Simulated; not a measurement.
# SiH4, PBE: a self-consistent calculation at fixed positions

Program: an electronic-structure code (development build), plane waves with its own PAW datasets. The system is an isolated atom, molecule or cluster in a periodic box.

## Input

Lengths are in Å, energies in eV and positions fractional. Keys for the starting density, mixing and convergence are left out.

```yaml
crystal:
  lattice:
    - [11.425973, 0.0, 0.0]
    - [0.0, 11.306829, 0.0]
    - [0.0, 0.0, 11.384876]
  atoms:
    - { symbol: Si, position: [0.506437625, 0.484366438, 0.536480974], spin: 1.0 }
    - { symbol: H, position: [0.403315173, 0.447833116, 0.577613916] }
    - { symbol: H, position: [0.507375302, 0.503508928, 0.411444911] }
    - { symbol: H, position: [0.539366211, 0.599530513, 0.588555089] }
    - { symbol: H, position: [0.596684827, 0.400469487, 0.564996763] }
kpoints:
  mp_grid: { grid: [1, 1, 1], shift: [0.0, 0.0, 0.0] }
magnetization:
  spin_polarized: true
scf:
  occupations: { method: cold, width: 0.0213 }
hamiltonian:
  pseudopotentials: { kind: paw }
  xc: pbe
basis:
  ecutwfc: 420
total_charge: -1
```

## Result

- Free energy: -700.1555 eV per cell, -140.0311 eV per atom (its zero depends on the PAW datasets)
- Energy extrapolated to zero smearing: -700.1555 eV per cell
- Valence electrons: 9
- k-points at the start of the run: 1
- Spin: collinear, with every site's spin moment under 0.01 μB

Electrons near each atom are the smooth valence density's integral over a sphere (radii in Å: Si 1.40, H 0.66). The spheres may overlap, only waves up to 11 Å⁻¹ are summed, and the values aren't ionic charges.

| Atom | Electrons |
|---|---|
| Si 1 | 4.29 |
| H 2 | 0.82 |
| H 3 | 0.75 |
| H 4 | 0.73 |
| H 5 | 0.75 |

Long-wave Fourier components of the smooth valence density, as its integral over the cell times exp(-iG·r), in electrons:

| h k l | d, Å | Re | Im |
|---|---|---|---|
| 1 0 0 | 11.426 | -7.14 | 0.43 |
| 0 0 1 | 11.385 | -6.93 | 1.67 |
| 0 1 0 | 11.307 | -7.06 | -0.65 |
| 1 0 1 | 8.065 | 6.12 | -1.81 |
| 1 0 -1 | 8.065 | 6.32 | 1.01 |
| 1 1 0 | 8.037 | 6.38 | 0.15 |
| 1 -1 0 | 8.037 | 6.34 | -0.75 |
| 0 1 1 | 8.023 | 6.31 | -0.77 |
| 0 1 -1 | 8.023 | 6.01 | 1.98 |
| 1 1 1 | 6.566 | -5.62 | 0.96 |
| 1 1 -1 | 6.566 | -5.53 | -1.29 |
| 1 -1 1 | 6.566 | -5.38 | 1.89 |
| 1 -1 -1 | 6.566 | -5.64 | -0.47 |
| 2 0 0 | 5.713 | 5.10 | -0.78 |

This state isn't known to be the ground state.
